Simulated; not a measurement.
# Eu2S2, r2SCAN: a self-consistent calculation at fixed positions

Program: an electronic-structure code (development build), plane waves with its own PAW datasets. The cell is a known structure type with other elements put in, at an estimated volume. It was generated, and needn't be a real material.

## Input

Lengths are in Å, energies in eV and positions fractional. Keys for the starting density, mixing and convergence are left out.

```yaml
crystal:
  lattice:
    - [2.927899, 5.855798, 2.927899]
    - [2.927899, 0.0, 2.927899]
    - [-2.927899, 0.0, 2.927899]
  atoms:
    - { symbol: Eu, position: [0.0, 0.0, 0.0], spin: 7.0 }
    - { symbol: Eu, position: [0.5, 0.0, 0.5], spin: 7.0 }
    - { symbol: S, position: [0.0, 0.5, 0.5] }
    - { symbol: S, position: [0.5, 0.5, 0.0] }
kpoints:
  mp_grid: { grid: [3, 5, 4], shift: [0.5, 0.5, 0.0] }
magnetization:
  spin_polarized: true
scf:
  occupations: { method: fermi_dirac }
hamiltonian:
  pseudopotentials: { kind: paw }
  xc: r2scan
basis:
  ecutwfc: 500
```

## Result

- Free energy: -19381.9383 eV per cell, -4845.4846 eV per atom (its zero depends on the PAW datasets)
- Energy extrapolated to zero smearing: -19381.8989 eV per cell
- Valence electrons: 46
- k-points at the start of the run: 24
- Spin: collinear
- Total spin moment of the cell: about 13.9 μB

Electrons near each atom are the smooth valence density's integral over a sphere (radii in Å: Eu 1.40, S 1.32). The spheres may overlap, only waves up to 11 Å⁻¹ are summed, and the values aren't ionic charges. The spin moments are the program's own, from other spheres that don't overlap.

| Atom | Electrons | Spin moment, μB |
|---|---|---|
| Eu 1 | 14.82 | 6.77 |
| Eu 2 | 14.82 | 6.77 |
| S 3 | 5.44 | -0.07 |
| S 4 | 5.44 | -0.07 |

Long-wave Fourier components of the smooth valence density, as its integral over the cell times exp(-iG·r), in electrons:

| h k l | d, Å | Re | Im |
|---|---|---|---|
| 0 1 0 | 3.381 | 15.0 | 0.00 |
| 1 0 1 | 3.381 | 15.0 | 0.00 |
| 1 0 -1 | 3.381 | 15.0 | 0.00 |
| 2 1 0 | 3.381 | 15.0 | 0.00 |
| 1 1 1 | 2.928 | 24.3 | 0.00 |
| 1 1 -1 | 2.928 | 24.3 | 0.00 |
| 2 0 0 | 2.928 | 24.3 | 0.00 |
| 0 0 2 | 2.070 | 14.5 | 0.00 |
| 1 -1 1 | 2.070 | 14.5 | 0.00 |
| 1 -1 -1 | 2.070 | 14.5 | 0.00 |
| 2 2 0 | 2.070 | 14.5 | 0.00 |
| 3 1 1 | 2.070 | 14.5 | 0.00 |
| 3 1 -1 | 2.070 | 14.5 | 0.00 |
| 0 1 2 | 1.766 | 9.07 | 0.00 |

This state isn't known to be the ground state.
